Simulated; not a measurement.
# Ru3LuB2, a composed functional: a self-consistent calculation at fixed positions

Program: an electronic-structure code (development build), plane waves with its own PAW datasets. The cell matches entry 4331427 of the Crystallography Open Database, at 0.980 times its volume per atom.

## Input

Lengths are in Å, energies in eV and positions fractional. Keys for the starting density, mixing and convergence are left out.

```yaml
crystal:
  lattice:
    - [2.701314, 4.678811, 0.0]
    - [-2.701314, 4.678811, 0.0]
    - [0.0, 0.0, 2.995832]
  atoms:
    - { symbol: Ru, position: [0.5, 0.5, 0.5] }
    - { symbol: Ru, position: [0.5, 0.0, 0.5] }
    - { symbol: Ru, position: [0.0, 0.5, 0.5] }
    - { symbol: Lu, position: [0.0, 0.0, 0.0] }
    - { symbol: B, position: [0.3333, 0.3334, 0.0] }
    - { symbol: B, position: [0.6666, 0.6667, 0.0] }
kpoints:
  mp_grid: { grid: [4, 4, 6], shift: [0.0, 0.0, 0.5] }
magnetization:
  spin_polarized: false
scf:
  occupations: { method: methfessel_paxton, width: 0.12 }
  lower_state_search: "off"
hamiltonian:
  pseudopotentials: { kind: paw }
  xc: { exchange: r2scan, correlation: pbe }
basis:
  ecutwfc: 500
```

## Result

- Free energy: -32727.7758 eV per cell, -5454.6293 eV per atom (its zero depends on the PAW datasets)
- Energy extrapolated to zero smearing: -32727.7751 eV per cell
- Valence electrons: 79
- k-points at the start of the run: 21
- Spin: not polarised

Electrons near each atom are the smooth valence density's integral over a sphere (radii in Å: Ru 1.40, Lu 1.40, B 1.15). The spheres may overlap, only waves up to 11 Å⁻¹ are summed, and the values aren't ionic charges.

| Atom | Electrons |
|---|---|
| Ru 1 | 15.64 |
| Ru 2 | 15.64 |
| Ru 3 | 15.64 |
| Lu 4 | 22.96 |
| B 5 | 3.28 |
| B 6 | 3.28 |

Long-wave Fourier components of the smooth valence density, as its integral over the cell times exp(-iG·r), in electrons:

| h k l | d, Å | Re | Im |
|---|---|---|---|
| 0 1 0 | 4.679 | 5.89 | 0.00 |
| 1 0 0 | 4.679 | 5.89 | 0.00 |
| 1 1 0 | 4.679 | 5.89 | 0.00 |
| 0 0 1 | 2.996 | -9.02 | 0.00 |
| 1 -1 0 | 2.701 | 9.52 | 0.00 |
| 1 2 0 | 2.701 | 9.52 | 0.00 |
| 2 1 0 | 2.701 | 9.52 | 0.00 |
| 0 1 1 | 2.523 | 22.4 | 0.00 |
| 0 1 -1 | 2.523 | 22.4 | 0.00 |
| 1 0 1 | 2.523 | 22.4 | 0.00 |
| 1 0 -1 | 2.523 | 22.4 | 0.00 |
| 1 1 1 | 2.523 | 22.4 | 0.00 |
| 1 1 -1 | 2.523 | 22.4 | 0.00 |
| 0 2 0 | 2.339 | 35.5 | 0.00 |

This state isn't known to be the ground state.
